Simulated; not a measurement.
# Ag2Sb2Ba2, a composed functional: a self-consistent calculation at fixed positions

Program: an electronic-structure code (development build), plane waves with its own PAW datasets. The cell is strained, with displaced atoms. It was generated, and needn't be a real material.

## Input

Lengths are in Å, energies in eV and positions fractional. Keys for the starting density, mixing and convergence are left out.

```yaml
crystal:
  lattice:
    - [2.514038, 4.28604, 0.080897]
    - [-2.487953, 4.27098, 0.033579]
    - [0.089774, 0.125395, 8.747603]
  atoms:
    - { symbol: Ag, position: [0.937563, 0.050479, 0.979781] }
    - { symbol: Ag, position: [0.977995, 0.973163, 0.502231] }
    - { symbol: Sb, position: [0.387346, 0.279339, 0.717719] }
    - { symbol: Sb, position: [0.667756, 0.656422, 0.257255] }
    - { symbol: Ba, position: [0.33027, 0.370282, 0.252994] }
    - { symbol: Ba, position: [0.647073, 0.675887, 0.810172] }
kpoints:
  mp_grid: { grid: [4, 4, 2], shift: [0.0, 0.5, 0.5] }
magnetization:
  spin_polarized: false
scf:
  occupations: { method: fermi_dirac }
  lower_state_search: "off"
hamiltonian:
  pseudopotentials: { kind: paw }
  xc: { exchange: { rpw86: 0.65, b88: 0.35 }, correlation: pbe }
basis:
  ecutwfc: 420
```

## Result

- Free energy: -40289.2246 eV per cell, -6714.8708 eV per atom (its zero depends on the PAW datasets)
- Energy extrapolated to zero smearing: -40289.1713 eV per cell
- Valence electrons: 88
- k-points at the start of the run: 16
- Spin: not polarised

Electrons near each atom are the smooth valence density's integral over a sphere (radii in Å: Ag 1.40, Sb 1.40, Ba 1.40). The spheres may overlap, only waves up to 11 Å⁻¹ are summed, and the values aren't ionic charges.

| Atom | Electrons |
|---|---|
| Ag 1 | 17.96 |
| Ag 2 | 17.86 |
| Sb 3 | 13.24 |
| Sb 4 | 13.30 |
| Ba 5 | 7.59 |
| Ba 6 | 7.56 |

Long-wave Fourier components of the smooth valence density, as the integral over the cell of the density times exp(-iG·r), in electrons:

| h k l | d, Å | Re | Im |
|---|---|---|---|
| 0 0 1 | 8.744 | -0.59 | 1.66 |
| 0 0 2 | 4.372 | -1.51 | 4.17 |
| 1 0 0 | 4.328 | 9.15 | 10.1 |
| 0 1 0 | 4.307 | 15.1 | -3.00 |
| 1 1 0 | 4.277 | 15.1 | 5.76 |
| 1 0 1 | 3.928 | 7.01 | 5.01 |
| 1 1 1 | 3.885 | -8.89 | -5.47 |
| 0 1 -1 | 3.868 | -12.7 | -11.0 |
| 0 1 1 | 3.859 | 11.2 | 3.69 |
| 1 0 -1 | 3.832 | -7.56 | 7.22 |
| 1 1 -1 | 3.801 | 10.9 | -7.52 |
| 1 0 2 | 3.124 | 32.6 | 8.69 |
| 1 1 2 | 3.100 | 41.1 | 7.79 |
| 0 1 -2 | 3.073 | 39.8 | -2.40 |

This state isn't known to be the ground state.
